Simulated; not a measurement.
# Co2O2Br2, a composed functional: a self-consistent calculation at fixed positions

Program: an electronic-structure code (development build), plane waves with its own PAW datasets. The cell is a known structure type with other elements put in, at an estimated volume. It was generated, and needn't be a real material.

## Input

Lengths are in Å, energies in eV and positions fractional. Keys for the starting density, mixing and convergence are left out.

```yaml
crystal:
  lattice:
    - [3.821527, 0.0, 0.0]
    - [0.0, 3.197302, 0.0]
    - [0.0, 0.0, 8.270248]
  atoms:
    - { symbol: Co, position: [0.25, 0.25, 0.102], spin: 3.0 }
    - { symbol: Co, position: [0.75, 0.75, 0.898], spin: 3.0 }
    - { symbol: O, position: [0.25, 0.75, 0.965], spin: 0.0 }
    - { symbol: O, position: [0.75, 0.25, 0.035], spin: 0.0 }
    - { symbol: Br, position: [0.25, 0.75, 0.32], spin: 0.0 }
    - { symbol: Br, position: [0.75, 0.25, 0.68], spin: 0.0 }
kpoints:
  mp_grid: { grid: [5, 6, 2], shift: [0, 0, 0] }
magnetization:
  spin_polarized: true
scf:
  occupations: { method: fermi_dirac }
hamiltonian:
  pseudopotentials: { kind: paw }
  xc:
    exchange: pbe
    correlation: pbe
    exx: [{ coeff: 0.311, omega: 1.092 }, { coeff: 0.128 }]
basis:
  ecutwfc: 420
```

## Result

- Free energy: -16952.1639 eV per cell, -2825.3606 eV per atom (its zero depends on the PAW datasets)
- Energy extrapolated to zero smearing: -16952.1632 eV per cell
- Valence electrons: 60
- k-points at the start of the run: 24
- Spin: collinear
- Total spin moment of the cell: about 8.0 μB

Electrons near each atom are the smooth valence density's integral over a sphere (radii in Å: Co 1.39, O 0.95, Br 1.40). The spheres may overlap, only waves up to 11 Å⁻¹ are summed, and the values aren't ionic charges. The spin moments are the program's own, from other spheres that don't overlap.

| Atom | Electrons | Spin moment, μB |
|---|---|---|
| Co 1 | 16.89 | 2.98 |
| Co 2 | 16.89 | 2.98 |
| O 3 | 5.79 | 0.48 |
| O 4 | 5.79 | 0.48 |
| Br 5 | 6.15 | 0.25 |
| Br 6 | 6.15 | 0.25 |

Long-wave Fourier components of the smooth valence density, as its integral over the cell times exp(-iG·r), in electrons:

| h k l | d, Å | Re | Im |
|---|---|---|---|
| 0 0 1 | 8.270 | 31.8 | 0.00 |
| 0 0 2 | 4.135 | 11.7 | 0.00 |
| 1 0 1 | 3.469 | -20.0 | 0.00 |
| 1 0 -1 | 3.469 | 20.0 | 0.00 |
| 0 1 1 | 2.982 | -11.5 | 0.00 |
| 0 1 -1 | 2.982 | 11.5 | 0.00 |
| 1 0 2 | 2.807 | -15.4 | 0.00 |
| 1 0 -2 | 2.807 | 15.4 | 0.00 |
| 0 0 3 | 2.757 | 3.17 | 0.00 |
| 0 1 2 | 2.529 | -27.8 | 0.00 |
| 0 1 -2 | 2.529 | 28.0 | 0.00 |
| 1 1 0 | 2.452 | -10.7 | 0.00 |
| 1 -1 0 | 2.452 | 10.7 | 0.00 |
| 1 1 1 | 2.351 | -11.2 | 0.00 |

This state isn't known to be the ground state.
